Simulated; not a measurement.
# O4AsBBr2N2Hf2, r2SCAN: a self-consistent calculation at fixed positions

Program: an electronic-structure code (development build), plane waves with its own PAW datasets. The cell is a stack of two films. It was generated, and needn't be a real material.

## Input

Lengths are in Å, energies in eV and positions fractional. Keys for the starting density, mixing and convergence are left out.

```yaml
crystal:
  lattice:
    - [8.231936, -0.052957, -0.009837]
    - [0.66036, -3.965744, -0.033906]
    - [-0.007315, 0.051815, 6.245149]
  atoms:
    - { symbol: O, position: [0.894113, 0.404207, 0.280466] }
    - { symbol: O, position: [0.582898, 0.613099, 0.182457] }
    - { symbol: O, position: [0.252346, 0.692288, 0.060804] }
    - { symbol: O, position: [0.830027, 0.826457, 0.049638] }
    - { symbol: As, position: [0.404993, 0.860202, 0.152443] }
    - { symbol: B, position: [0.767228, 0.682625, 0.221408] }
    - { symbol: Br, position: [0.623721, 0.18812, 0.518897] }
    - { symbol: Br, position: [0.9586, 0.677076, 0.82122] }
    - { symbol: "N", position: [0.248942, 0.184336, 0.506347] }
    - { symbol: "N", position: [0.340459, 0.669587, 0.827649] }
    - { symbol: Hf, position: [0.387716, 0.683321, 0.512771] }
    - { symbol: Hf, position: [0.191448, 0.175044, 0.833247] }
kpoints:
  mp_grid: { grid: [3, 5, 3], shift: [0.0, 0.0, 0.0] }
magnetization:
  spin_polarized: false
scf:
  occupations: { method: methfessel_paxton, width: 0.2629 }
  lower_state_search: "off"
hamiltonian:
  pseudopotentials: { kind: paw }
  xc: r2scan
total_charge: 1
basis:
  ecutwfc: 500
```

## Result

- Free energy: -45118.4657 eV per cell, -3759.8721 eV per atom (its zero depends on the PAW datasets)
- Energy extrapolated to zero smearing: -45118.4605 eV per cell
- Valence electrons: 117
- k-points at the start of the run: 23
- Spin: not polarised

Electrons near each atom are the smooth valence density's integral over a sphere (radii in Å: O 0.95, As 1.40, B 1.15, Br 1.40, N 1.02, Hf 1.40). The spheres may overlap, only waves up to 11 Å⁻¹ are summed, and the values aren't ionic charges.

| Atom | Electrons |
|---|---|
| O 1 | 5.59 |
| O 2 | 5.89 |
| O 3 | 5.86 |
| O 4 | 5.84 |
| As 5 | 16.11 |
| B 6 | 4.22 |
| Br 7 | 6.13 |
| Br 8 | 6.34 |
| N 9 | 4.76 |
| N 10 | 4.97 |
| Hf 11 | 24.20 |
| Hf 12 | 23.95 |

Long-wave Fourier components of the smooth valence density, as its integral over the cell times exp(-iG·r), in electrons:

| h k l | d, Å | Re | Im |
|---|---|---|---|
| 1 0 0 | 8.111 | -19.7 | -40.5 |
| 0 0 1 | 6.245 | 2.40 | 4.02 |
| 1 0 1 | 4.949 | 40.4 | 14.6 |
| 1 0 -1 | 4.947 | -3.50 | -14.4 |
| 2 0 0 | 4.056 | -15.2 | 24.2 |
| 0 1 0 | 3.961 | -0.27 | 19.5 |
| 1 1 0 | 3.826 | 3.26 | -33.9 |
| 2 0 1 | 3.402 | 6.31 | -25.4 |
| 2 0 -1 | 3.401 | -25.6 | 1.69 |
| 0 1 -1 | 3.370 | -7.74 | -7.06 |
| 1 -1 0 | 3.342 | 2.02 | 17.2 |
| 0 1 1 | 3.320 | 29.8 | 4.85 |
| 1 1 -1 | 3.286 | -12.5 | 5.49 |
| 1 1 1 | 3.240 | -23.3 | -7.97 |

This state isn't known to be the ground state.
